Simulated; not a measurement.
# B2Rb6P4, a composed functional: a self-consistent calculation at fixed positions

Program: an electronic-structure code (development build), plane waves with its own PAW datasets. The cell is strained, with displaced atoms. It was generated, and needn't be a real material.

## Input

Lengths are in Å, energies in eV and positions fractional. Keys for the starting density, mixing and convergence are left out.

```yaml
crystal:
  lattice:
    - [4.841861, 4.322409, 0.023899]
    - [5.071029, -4.559126, -0.082253]
    - [3.488479, -0.18346, -9.113239]
  atoms:
    - { symbol: B, position: [0.212247, 0.78837, 0.749002] }
    - { symbol: B, position: [0.776058, 0.20774, 0.25228] }
    - { symbol: Rb, position: [0.158442, 0.83323, 0.252334] }
    - { symbol: Rb, position: [0.840205, 0.158963, 0.747091] }
    - { symbol: P, position: [0.101874, 0.654789, 0.637657] }
    - { symbol: P, position: [0.33308, 0.898091, 0.857062] }
    - { symbol: P, position: [0.905757, 0.341975, 0.357524] }
    - { symbol: P, position: [0.656817, 0.093452, 0.148741] }
    - { symbol: Rb, position: [0.339666, 0.237351, 0.48399] }
    - { symbol: Rb, position: [0.762301, 0.656798, 0.014725] }
    - { symbol: Rb, position: [0.663159, 0.757303, 0.516529] }
    - { symbol: Rb, position: [0.23578, 0.341335, 0.984948] }
kpoints:
  mp_grid: { grid: [3, 3, 2], shift: [0.0, 0.5, 0.5] }
magnetization:
  spin_polarized: false
scf:
  occupations: { method: fermi_dirac }
  lower_state_search: "off"
hamiltonian:
  pseudopotentials: { kind: paw }
  xc: { exchange: r2scan, correlation: pbe }
basis:
  ecutwfc: 500
```

## Result

- Free energy: -23022.0951 eV per cell, -1918.5079 eV per atom (its zero depends on the PAW datasets)
- Energy extrapolated to zero smearing: -23022.0950 eV per cell
- Valence electrons: 80
- k-points at the start of the run: 9
- Spin: not polarised

Electrons near each atom are the smooth valence density's integral over a sphere (radii in Å: B 1.15, Rb 1.40, P 1.39). The spheres may overlap, only waves up to 11 Å⁻¹ are summed, and the values aren't ionic charges.

| Atom | Electrons |
|---|---|
| B 1 | 2.84 |
| B 2 | 2.84 |
| Rb 3 | 7.47 |
| Rb 4 | 7.47 |
| P 5 | 4.54 |
| P 6 | 4.63 |
| P 7 | 4.50 |
| P 8 | 4.66 |
| Rb 9 | 7.49 |
| Rb 10 | 7.48 |
| Rb 11 | 7.48 |
| Rb 12 | 7.48 |

Long-wave Fourier components of the smooth valence density, as its integral over the cell times exp(-iG·r), in electrons:

| h k l | d, Å | Re | Im |
|---|---|---|---|
| 0 0 1 | 9.091 | -0.63 | -0.16 |
| 0 1 0 | 6.522 | 4.09 | 0.31 |
| 1 0 0 | 6.278 | 4.98 | -0.17 |
| 0 1 1 | 6.152 | -3.97 | 0.14 |
| 1 0 1 | 5.832 | 3.85 | 0.06 |
| 1 1 1 | 4.892 | 0.60 | 0.18 |
| 0 1 -1 | 4.725 | -0.05 | 0.06 |
| 1 0 -1 | 4.686 | -0.19 | -0.30 |
| 1 1 0 | 4.616 | -4.66 | 0.35 |
| 0 0 2 | 4.545 | 4.54 | 0.00 |
| 1 -1 0 | 4.436 | -1.98 | -0.06 |
| 0 1 2 | 4.322 | -7.78 | 0.12 |
| 1 0 2 | 4.165 | -6.14 | -0.05 |
| 1 1 2 | 4.055 | -24.4 | -0.49 |

This state isn't known to be the ground state.
